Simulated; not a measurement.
# KCoF6, PBE +U: a self-consistent calculation at fixed positions

Program: an electronic-structure code (development build), plane waves with its own PAW datasets. The cell is a known structure type with other elements put in, at an estimated volume. It was generated, and needn't be a real material.

## Input

Lengths are in Å, energies in eV and positions fractional. Keys for the starting density, mixing and convergence are left out.

```yaml
crystal:
  lattice:
    - [2.680573, 4.642886, 0.0]
    - [-2.680573, 4.642886, 0.0]
    - [0.0, -3.095254, 4.802054]
  atoms:
    - { symbol: K, position: [0.5, 0.5, 0.5] }
    - { symbol: Co, position: [0.0, 0.0, 0.0], spin: 3.0 }
    - { symbol: F, position: [0.239, 0.619, 0.76] }
    - { symbol: F, position: [0.902, 0.239, 0.76] }
    - { symbol: F, position: [0.619, 0.902, 0.76] }
    - { symbol: F, position: [0.761, 0.381, 0.24] }
    - { symbol: F, position: [0.098, 0.761, 0.24] }
    - { symbol: F, position: [0.381, 0.098, 0.24] }
kpoints:
  mp_grid: { grid: [4, 4, 4], shift: [0.0, 0.0, 0.0] }
magnetization:
  spin_polarized: true
scf:
  occupations: { method: fermi_dirac, width: 0.0701 }
hamiltonian:
  pseudopotentials: { kind: paw }
  xc: pbe
  hubbard:
    sites: [{ species: Co, l: d, u_eff: 6.39 }]
    projectors: all-electron-ortho-atomic
basis:
  ecutwfc: 420
```

## Result

- Free energy: -11504.3579 eV per cell, -1438.0447 eV per atom (its zero depends on the PAW datasets)
- Energy extrapolated to zero smearing: -11504.2728 eV per cell
- Valence electrons: 68
- k-points at the start of the run: 36 (the crystal's symmetry wasn't imposed)
- Spin: collinear
- Total spin moment of the cell: about 5.9 μB

Electrons near each atom are the smooth valence density's integral over a sphere (radii in Å: K 1.40, Co 1.39, F 0.96). The spheres may overlap, only waves up to 11 Å⁻¹ are summed, and the values aren't ionic charges. The spin moments are the program's own, from other spheres that don't overlap.

| Atom | Electrons | Spin moment, μB |
|---|---|---|
| K 1 | 8.31 | 0.10 |
| Co 2 | 16.21 | 3.15 |
| F 3 | 6.56 | 0.41 |
| F 4 | 6.56 | 0.40 |
| F 5 | 6.57 | 0.39 |
| F 6 | 6.56 | 0.41 |
| F 7 | 6.56 | 0.40 |
| F 8 | 6.57 | 0.39 |

Eigenvalues of the Hubbard occupation matrices (spin up; spin down):

- Co 2 3d: 0.99 0.99 1.00 1.00 1.00; 0.07 0.08 0.20 0.40 0.99

Long-wave Fourier components of the smooth valence density, as its integral over the cell times exp(-iG·r), in electrons:

| h k l | d, Å | Re | Im |
|---|---|---|---|
| 0 0 1 | 4.802 | 9.88 | 0.00 |
| 0 1 0 | 4.419 | 9.32 | 0.00 |
| 1 0 0 | 4.419 | 9.34 | 0.00 |
| 1 1 -1 | 4.419 | 9.32 | 0.00 |
| 1 1 0 | 3.902 | 22.9 | 0.00 |
| 0 1 -1 | 3.902 | 22.9 | 0.00 |
| 1 0 -1 | 3.902 | 22.9 | 0.00 |
| 0 1 1 | 2.846 | 14.0 | 0.00 |
| 1 0 1 | 2.846 | 14.0 | 0.00 |
| 1 1 -2 | 2.846 | 14.0 | 0.00 |
| 1 -1 0 | 2.681 | 1.32 | 0.00 |
| 1 2 -1 | 2.681 | 1.32 | 0.00 |
| 2 1 -1 | 2.681 | 1.34 | 0.00 |
| 1 1 1 | 2.448 | 5.76 | 0.00 |

This state isn't known to be the ground state.
